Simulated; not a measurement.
# Sm2O2, r2SCAN: a self-consistent calculation at fixed positions

Program: an electronic-structure code (development build), plane waves with its own PAW datasets. The cell is a known structure type with other elements put in, at an estimated volume. It was generated, and needn't be a real material.

## Input

Lengths are in Å, energies in eV and positions fractional. Keys for the starting density, mixing and convergence are left out.

```yaml
crystal:
  lattice:
    - [5.21458485, 2.60729242, 2.60729242]
    - [2.60729242, 5.21458485, 2.60729242]
    - [2.60729242, 2.60729242, 5.21458485]
  atoms:
    - { symbol: Sm, position: [0.0, 0.0, 0.0], spin: 6.0 }
    - { symbol: Sm, position: [0.5, 0.5, 0.5], spin: 6.0 }
    - { symbol: O, position: [0.25, 0.25, 0.25] }
    - { symbol: O, position: [0.75, 0.75, 0.75] }
kpoints:
  mp_grid: { grid: [6, 6, 6], shift: [0.5, 0.5, 0.5] }
magnetization:
  spin_polarized: true
scf:
  occupations: { method: fermi_dirac }
hamiltonian:
  pseudopotentials: { kind: paw }
  xc: r2scan
basis:
  ecutwfc: 500
```

## Result

- Free energy: -17660.5040 eV per cell, -4415.1260 eV per atom (its zero depends on the PAW datasets)
- Energy extrapolated to zero smearing: -17660.4358 eV per cell
- Valence electrons: 44
- k-points at the start of the run: 108 (the crystal's symmetry wasn't imposed)
- Spin: collinear
- Total spin moment of the cell: about 11.9 μB

Electrons near each atom are the smooth valence density's integral over a sphere (radii in Å: Sm 1.40, O 0.95). The spheres may overlap, only waves up to 11 Å⁻¹ are summed, and the values aren't ionic charges. The spin moments are the program's own, from other spheres that don't overlap.

| Atom | Electrons | Spin moment, μB |
|---|---|---|
| Sm 1 | 13.78 | 5.62 |
| Sm 2 | 13.78 | 5.62 |
| O 3 | 5.63 | -0.08 |
| O 4 | 5.63 | -0.08 |

Long-wave Fourier components of the smooth valence density, as its integral over the cell times exp(-iG·r), in electrons:

| h k l | d, Å | Re | Im |
|---|---|---|---|
| 1 0 1 | 3.011 | 8.52 | 0.00 |
| 0 1 1 | 3.011 | 8.53 | 0.00 |
| 1 1 0 | 3.011 | 8.52 | 0.00 |
| 2 2 2 | 3.011 | 8.52 | 0.00 |
| 1 1 2 | 2.607 | 23.5 | 0.00 |
| 1 2 1 | 2.607 | 23.5 | 0.00 |
| 2 1 1 | 2.607 | 23.5 | 0.00 |
| 0 1 -1 | 1.844 | 14.2 | 0.00 |
| 1 -1 0 | 1.844 | 14.2 | 0.00 |
| 1 0 -1 | 1.844 | 14.2 | 0.00 |
| 3 2 3 | 1.844 | 14.2 | 0.00 |
| 2 3 3 | 1.844 | 14.1 | 0.00 |
| 3 3 2 | 1.844 | 14.2 | 0.00 |
| 0 2 1 | 1.763 | 0.03 | 0.00 |

This state isn't known to be the ground state. An open f shell has many self-consistent states, and a run often ends in a higher one.
